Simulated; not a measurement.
# Ni2P4, PBE with spin-orbit coupling: a self-consistent calculation at fixed positions

Program: an electronic-structure code (development build), plane waves with its own PAW datasets. The cell matches entry 1537575 of the Crystallography Open Database, at 0.998 times its volume per atom.

## Input

Lengths are in Å, energies in eV and positions fractional. Keys for the starting density, mixing and convergence are left out.

```yaml
crystal:
  lattice:
    - [3.180922, 2.805667, 0.0]
    - [3.180922, -2.805667, 0.0]
    - [-2.776316, 0.0, -4.895412]
  atoms:
    - { symbol: Ni, position: [0.0, 0.0, 0.0], spin: 2, spin_axis: [-0.49332, 0.0, -0.86985] }
    - { symbol: Ni, position: [0.5, 0.5, 0.5], spin: 2, spin_axis: [-0.49332, 0.0, -0.86985] }
    - { symbol: P, position: [0.3139, 0.5837, 0.8363] }
    - { symbol: P, position: [0.9163, 0.1861, 0.6637] }
    - { symbol: P, position: [0.6861, 0.4163, 0.1637] }
    - { symbol: P, position: [0.0837, 0.8139, 0.3363] }
kpoints:
  mp_grid: { grid: [5, 5, 4], shift: [0.0, 0.0, 0.0] }
magnetization:
  noncollinear: true
  spin_orbit: true
scf:
  occupations: { method: fermi_dirac }
hamiltonian:
  pseudopotentials: { kind: paw_fr }
  xc: pbe
basis:
  ecutwfc: 420
```

## Result

- Free energy: -14705.1046 eV per cell, -2450.8508 eV per atom (its zero depends on the PAW datasets)
- Energy extrapolated to zero smearing: -14705.1002 eV per cell
- Valence electrons: 56
- k-points at the start of the run: 33
- Spin: spinor wavefunctions, with every site's spin moment under 0.01 μB

Electrons near each atom are the smooth valence density's integral over a sphere (radii in Å: Ni 1.38, P 1.39). The spheres may overlap, only waves up to 11 Å⁻¹ are summed, and the values aren't ionic charges.

| Atom | Electrons |
|---|---|
| Ni 1 | 18.18 |
| Ni 2 | 18.18 |
| P 3 | 4.98 |
| P 4 | 4.98 |
| P 5 | 4.98 |
| P 6 | 4.98 |

Long-wave Fourier components of the smooth valence density, as its integral over the cell times exp(-iG·r), in electrons:

| h k l | d, Å | Re | Im |
|---|---|---|---|
| 0 1 0 | 3.940 | -2.57 | 0.00 |
| 1 0 0 | 3.940 | 2.57 | 0.00 |
| 0 1 -1 | 3.787 | 24.8 | 0.00 |
| 1 0 -1 | 3.787 | 24.8 | 0.00 |
| 1 -1 0 | 2.806 | 25.6 | 0.00 |
| 1 1 0 | 2.767 | 30.8 | 0.00 |
| 0 1 1 | 2.648 | 24.8 | 0.00 |
| 1 0 1 | 2.648 | 24.8 | 0.00 |
| 1 1 -2 | 2.566 | 25.8 | 0.00 |
| 0 1 -2 | 2.512 | 3.19 | 0.00 |
| 1 0 -2 | 2.512 | -3.19 | 0.00 |
| 0 0 2 | 2.448 | 22.4 | 0.00 |
| 1 -1 -1 | 2.434 | 3.29 | 0.00 |
| 1 -1 1 | 2.434 | -3.29 | 0.00 |

This state isn't known to be the ground state.
